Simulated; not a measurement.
# GeBaP2O8, a composed functional: a self-consistent calculation at fixed positions

Program: an electronic-structure code (development build), plane waves with its own PAW datasets. The cell is strained, with displaced atoms. It was generated, and needn't be a real material.

## Input

Lengths are in Å, energies in eV and positions fractional. Keys for the starting density, mixing and convergence are left out.

```yaml
crystal:
  lattice:
    - [3.916885, 2.400923, -0.013343]
    - [3.9217, -2.40848, -0.150893]
    - [0.81389, -0.208915, -7.821524]
  atoms:
    - { symbol: Ge, position: [0.014766, 0.01093, 0.996327] }
    - { symbol: Ba, position: [0.005975, 0.980464, 0.494955] }
    - { symbol: P, position: [0.357236, 0.347879, 0.806075] }
    - { symbol: P, position: [0.60206, 0.649804, 0.181802] }
    - { symbol: O, position: [0.225284, 0.238125, 0.947216] }
    - { symbol: O, position: [0.769939, 0.769557, 0.044446] }
    - { symbol: O, position: [0.297776, 0.31313, 0.622869] }
    - { symbol: O, position: [0.709675, 0.669871, 0.383863] }
    - { symbol: O, position: [0.730301, 0.224392, 0.830202] }
    - { symbol: O, position: [0.754755, 0.279292, 0.167131] }
    - { symbol: O, position: [0.25073, 0.79335, 0.165092] }
    - { symbol: O, position: [0.249305, 0.731922, 0.812774] }
kpoints:
  mp_grid: { grid: [5, 5, 3], shift: [0.5, 0.0, 0.0] }
magnetization:
  spin_polarized: false
scf:
  occupations: { method: fermi_dirac, width: 0.0265 }
  lower_state_search: "off"
hamiltonian:
  pseudopotentials: { kind: paw }
  xc: { exchange: slater, correlation: lda }
basis:
  ecutwfc: 420
```

## Result

- Free energy: -15895.4091 eV per cell, -1324.6174 eV per atom (its zero depends on the PAW datasets)
- Energy extrapolated to zero smearing: -15895.4091 eV per cell
- Valence electrons: 82
- k-points at the start of the run: 38
- Spin: not polarised

Electrons near each atom are the smooth valence density's integral over a sphere (radii in Å: Ge 1.40, Ba 1.40, P 1.39, O 0.95). The spheres may overlap, only waves up to 11 Å⁻¹ are summed, and the values aren't ionic charges.

| Atom | Electrons |
|---|---|
| Ge 1 | 15.56 |
| Ba 2 | 7.34 |
| P 3 | 10.38 |
| P 4 | 9.88 |
| O 5 | 6.22 |
| O 6 | 6.02 |
| O 7 | 5.84 |
| O 8 | 5.66 |
| O 9 | 5.98 |
| O 10 | 5.95 |
| O 11 | 6.15 |
| O 12 | 5.86 |

Long-wave Fourier components of the smooth valence density, as the integral over the cell of the density times exp(-iG·r), in electrons:

| h k l | d, Å | Re | Im |
|---|---|---|---|
| 0 0 1 | 7.794 | 21.1 | 1.08 |
| 1 0 0 | 4.095 | 10.7 | -1.48 |
| 0 1 0 | 4.080 | 10.3 | -0.43 |
| 0 0 2 | 3.897 | 10.0 | 0.06 |
| 1 1 0 | 3.890 | 17.1 | -1.97 |
| 0 1 1 | 3.793 | 21.5 | -1.47 |
| 1 1 1 | 3.667 | -0.92 | -2.65 |
| 1 0 1 | 3.653 | 20.3 | -0.81 |
| 1 0 -1 | 3.598 | -5.02 | -0.08 |
| 0 1 -1 | 3.459 | -2.22 | -1.59 |
| 1 1 -1 | 3.319 | 21.2 | -1.64 |
| 0 1 2 | 2.990 | 13.6 | 0.04 |
| 1 1 2 | 2.942 | -2.52 | -2.00 |
| 1 0 2 | 2.849 | 11.9 | 1.28 |

This state isn't known to be the ground state.
